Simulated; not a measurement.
# N2Ti2I2, PBE0: a self-consistent calculation at fixed positions

Program: an electronic-structure code (development build), plane waves with its own PAW datasets. The cell is strained, with displaced atoms. It was generated, and needn't be a real material.

## Input

Lengths are in Å, energies in eV and positions fractional. Keys for the starting density, mixing and convergence are left out.

```yaml
crystal:
  lattice:
    - [3.867991, 0.040766, -0.019006]
    - [0.036359, 3.565646, -0.021818]
    - [-0.043187, -0.055585, 9.042666]
  atoms:
    - { symbol: "N", position: [0.999238, 0.962214, 0.966724], spin: 0.0 }
    - { symbol: "N", position: [0.521097, 0.500148, 0.038886], spin: 0.0 }
    - { symbol: Ti, position: [0.986218, 0.509378, 0.075387], spin: 1.0 }
    - { symbol: Ti, position: [0.49534, 0.048177, 0.910913], spin: 1.0 }
    - { symbol: I, position: [0.961322, 0.994114, 0.30988], spin: 0.0 }
    - { symbol: I, position: [0.457982, 0.445986, 0.67533], spin: 0.0 }
kpoints:
  mp_grid: { grid: [3, 3, 1], shift: [0, 0, 0] }
magnetization:
  spin_polarized: true
scf:
  occupations: { method: cold, width: 0.0924 }
hamiltonian:
  pseudopotentials: { kind: paw }
  xc: pbe0
basis:
  ecutwfc: 420
```

## Result

The hybrid ran on the mesh above. Its free energy and density were then corrected to a 5×5×2 mesh, by adding the change that a PBE run showed between the two meshes.

- Free energy: -20806.7287 eV per cell, -3467.7881 eV per atom (its zero depends on the PAW datasets)
- Valence electrons: 68
- k-points at the start of the run: 5
- Spin: collinear, with every site's spin moment under 0.01 μB

Electrons near each atom are the smooth valence density's integral over a sphere (radii in Å: N 1.02, Ti 1.40, I 1.40). The spheres may overlap, only waves up to 11 Å⁻¹ are summed, and the values aren't ionic charges.

| Atom | Electrons |
|---|---|
| N 1 | 5.04 |
| N 2 | 5.05 |
| Ti 3 | 11.71 |
| Ti 4 | 11.33 |
| I 5 | 15.18 |
| I 6 | 15.18 |

Long-wave Fourier components of the smooth valence density, as its integral over the cell times exp(-iG·r), in electrons:

| h k l | d, Å | Re | Im |
|---|---|---|---|
| 0 0 1 | 9.042 | 15.7 | 0.02 |
| 0 0 2 | 4.521 | -0.44 | -1.08 |
| 1 0 0 | 3.867 | 0.10 | 0.83 |
| 1 0 -1 | 3.568 | -4.53 | 27.8 |
| 0 1 0 | 3.565 | 0.21 | -4.45 |
| 1 0 1 | 3.543 | 7.14 | -25.1 |
| 0 1 -1 | 3.330 | -5.00 | 11.3 |
| 0 1 1 | 3.303 | 4.84 | -9.58 |
| 0 0 3 | 3.014 | 25.0 | 2.42 |
| 1 0 -2 | 2.953 | 2.60 | -4.73 |
| 1 0 2 | 2.925 | -2.93 | 5.67 |
| 0 1 -2 | 2.816 | -1.77 | -26.3 |
| 0 1 2 | 2.783 | -3.68 | 29.3 |
| 1 1 0 | 2.648 | 9.59 | 9.53 |

This state isn't known to be the ground state. A hybrid can settle in a wrong state on a partly filled d or f shell, so these values are doubtful.
